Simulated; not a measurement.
# I6HfRb2, PBE: a self-consistent calculation at fixed positions

Program: an electronic-structure code (development build), plane waves with its own PAW datasets. The cell is a known structure type with other elements put in, then strained and with its atoms displaced. It was generated, and needn't be a real material.

## Input

Lengths are in Å, energies in eV and positions fractional. Keys for the starting density, mixing and convergence are left out.

```yaml
crystal:
  lattice:
    - [-0.072604, 5.932851, 5.874856]
    - [5.804229, -0.029554, 5.831805]
    - [5.869546, 5.955117, -0.094871]
  atoms:
    - { symbol: I, position: [0.740327, 0.226589, 0.256398] }
    - { symbol: I, position: [0.218835, 0.79448, 0.243698] }
    - { symbol: I, position: [0.220171, 0.789964, 0.740298] }
    - { symbol: I, position: [0.72815, 0.282399, 0.717567] }
    - { symbol: I, position: [0.25646, 0.222495, 0.751353] }
    - { symbol: I, position: [0.743581, 0.738718, 0.241538] }
    - { symbol: Hf, position: [0.970654, 0.027839, 0.994004] }
    - { symbol: Rb, position: [0.248126, 0.229017, 0.214878] }
    - { symbol: Rb, position: [0.750197, 0.716114, 0.774971] }
kpoints:
  mp_grid: { grid: [3, 3, 3], shift: [0.5, 0.5, 0.0] }
magnetization:
  spin_polarized: false
scf:
  occupations: { method: cold, width: 0.0168 }
  lower_state_search: "off"
hamiltonian:
  pseudopotentials: { kind: paw }
  xc: pbe
basis:
  ecutwfc: 420
```

## Result

- Free energy: -67343.8699 eV per cell, -7482.6522 eV per atom (its zero depends on the PAW datasets)
- Energy extrapolated to zero smearing: -67343.8699 eV per cell
- Valence electrons: 146
- k-points at the start of the run: 14
- Spin: not polarised

Electrons near each atom are the smooth valence density's integral over a sphere (radii in Å: I 1.40, Hf 1.40, Rb 1.40). The spheres may overlap, only waves up to 11 Å⁻¹ are summed, and the values aren't ionic charges.

| Atom | Electrons |
|---|---|
| I 1 | 15.15 |
| I 2 | 15.11 |
| I 3 | 15.12 |
| I 4 | 15.08 |
| I 5 | 15.12 |
| I 6 | 15.09 |
| Hf 7 | 23.66 |
| Rb 8 | 7.42 |
| Rb 9 | 7.42 |

Long-wave Fourier components of the smooth valence density, as its integral over the cell times exp(-iG·r), in electrons:

| h k l | d, Å | Re | Im |
|---|---|---|---|
| 0 0 1 | 6.895 | 23.2 | 0.70 |
| 1 0 0 | 6.861 | 24.8 | 4.64 |
| 0 1 0 | 6.793 | 31.2 | -4.48 |
| 1 1 1 | 6.748 | 20.4 | 0.72 |
| 1 0 1 | 5.959 | 38.6 | 0.75 |
| 1 1 0 | 5.899 | 38.2 | -5.94 |
| 0 1 1 | 5.872 | 38.0 | -4.00 |
| 1 0 -1 | 4.211 | 5.86 | 1.51 |
| 0 1 -1 | 4.211 | 6.48 | 2.29 |
| 1 -1 0 | 4.185 | 7.97 | -12.3 |
| 1 1 2 | 4.179 | 5.63 | 1.92 |
| 2 1 1 | 4.174 | 5.65 | 3.26 |
| 1 2 1 | 4.114 | 6.46 | -10.6 |
| 1 0 2 | 3.600 | 16.2 | 5.40 |

This state isn't known to be the ground state.
